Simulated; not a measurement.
# Ga12Ni4, r2SCAN: a self-consistent calculation at fixed positions

Program: an electronic-structure code (development build), plane waves with its own PAW datasets. The cell is a known structure type with other elements put in, then strained and with its atoms displaced. It was generated, and needn't be a real material.

## Input

Lengths are in Å, energies in eV and positions fractional. Keys for the starting density, mixing and convergence are left out.

```yaml
crystal:
  lattice:
    - [6.390379, -0.285165, -0.090892]
    - [-0.285165, 6.308532, 0.10905]
    - [-0.094419, 0.113281, 6.342907]
  atoms:
    - { symbol: Ga, position: [0.16946, 0.374169, 0.038596] }
    - { symbol: Ga, position: [0.356586, 0.863188, 0.026689] }
    - { symbol: Ga, position: [0.805442, 0.64376, 0.01634] }
    - { symbol: Ga, position: [0.68056, 0.155643, 0.994424] }
    - { symbol: Ga, position: [0.314896, 0.884824, 0.513372] }
    - { symbol: Ga, position: [0.159422, 0.346544, 0.503089] }
    - { symbol: Ga, position: [0.627706, 0.179205, 0.502219] }
    - { symbol: Ga, position: [0.888073, 0.697906, 0.490363] }
    - { symbol: Ga, position: [0.985999, 0.997046, 0.303669] }
    - { symbol: Ga, position: [0.005576, 0.967071, 0.747818] }
    - { symbol: Ga, position: [0.473647, 0.461398, 0.768009] }
    - { symbol: Ga, position: [0.513291, 0.534795, 0.251076] }
    - { symbol: Ni, position: [0.380083, 0.130738, 0.252948] }
    - { symbol: Ni, position: [0.141057, 0.653263, 0.777016] }
    - { symbol: Ni, position: [0.643968, 0.836604, 0.25722] }
    - { symbol: Ni, position: [0.873834, 0.368355, 0.768721] }
kpoints:
  mp_grid: { grid: [3, 3, 3], shift: [0.5, 0.5, 0.0] }
magnetization:
  spin_polarized: false
scf:
  occupations: { method: fermi_dirac }
  lower_state_search: "off"
hamiltonian:
  pseudopotentials: { kind: paw }
  xc: r2scan
basis:
  ecutwfc: 500
```

## Result

- Free energy: -68863.6494 eV per cell, -4303.9781 eV per atom (its zero depends on the PAW datasets)
- Energy extrapolated to zero smearing: -68863.5428 eV per cell
- Valence electrons: 228
- k-points at the start of the run: 14
- Spin: not polarised

Electrons near each atom are the smooth valence density's integral over a sphere (radii in Å: Ga 1.40, Ni 1.38). The spheres may overlap, only waves up to 11 Å⁻¹ are summed, and the values aren't ionic charges.

| Atom | Electrons |
|---|---|
| Ga 1 | 12.12 |
| Ga 2 | 12.21 |
| Ga 3 | 12.13 |
| Ga 4 | 12.13 |
| Ga 5 | 12.25 |
| Ga 6 | 12.00 |
| Ga 7 | 12.15 |
| Ga 8 | 12.33 |
| Ga 9 | 12.30 |
| Ga 10 | 12.15 |
| Ga 11 | 12.04 |
| Ga 12 | 12.48 |
| Ni 13 | 18.16 |
| Ni 14 | 18.14 |
| Ni 15 | 18.39 |
| Ni 16 | 17.93 |

Long-wave Fourier components of the smooth valence density, as its integral over the cell times exp(-iG·r), in electrons:

| h k l | d, Å | Re | Im |
|---|---|---|---|
| 1 0 0 | 6.369 | -0.15 | -2.11 |
| 0 0 1 | 6.338 | 0.40 | -4.67 |
| 0 1 0 | 6.287 | 1.63 | 4.54 |
| 1 -1 0 | 4.688 | -7.79 | -8.69 |
| 1 0 -1 | 4.554 | -10.7 | -36.5 |
| 0 1 1 | 4.540 | -7.69 | -34.2 |
| 1 0 1 | 4.434 | -1.11 | 46.2 |
| 0 1 -1 | 4.391 | -16.8 | 36.7 |
| 1 1 0 | 4.288 | -10.5 | 6.49 |
| 1 -1 -1 | 3.852 | -13.7 | 44.8 |
| 1 -1 1 | 3.691 | -1.87 | -26.6 |
| 1 1 1 | 3.559 | -8.88 | 31.6 |
| 1 1 -1 | 3.544 | 7.79 | -43.8 |
| 2 0 0 | 3.185 | 1.73 | 1.35 |

This state isn't known to be the ground state.
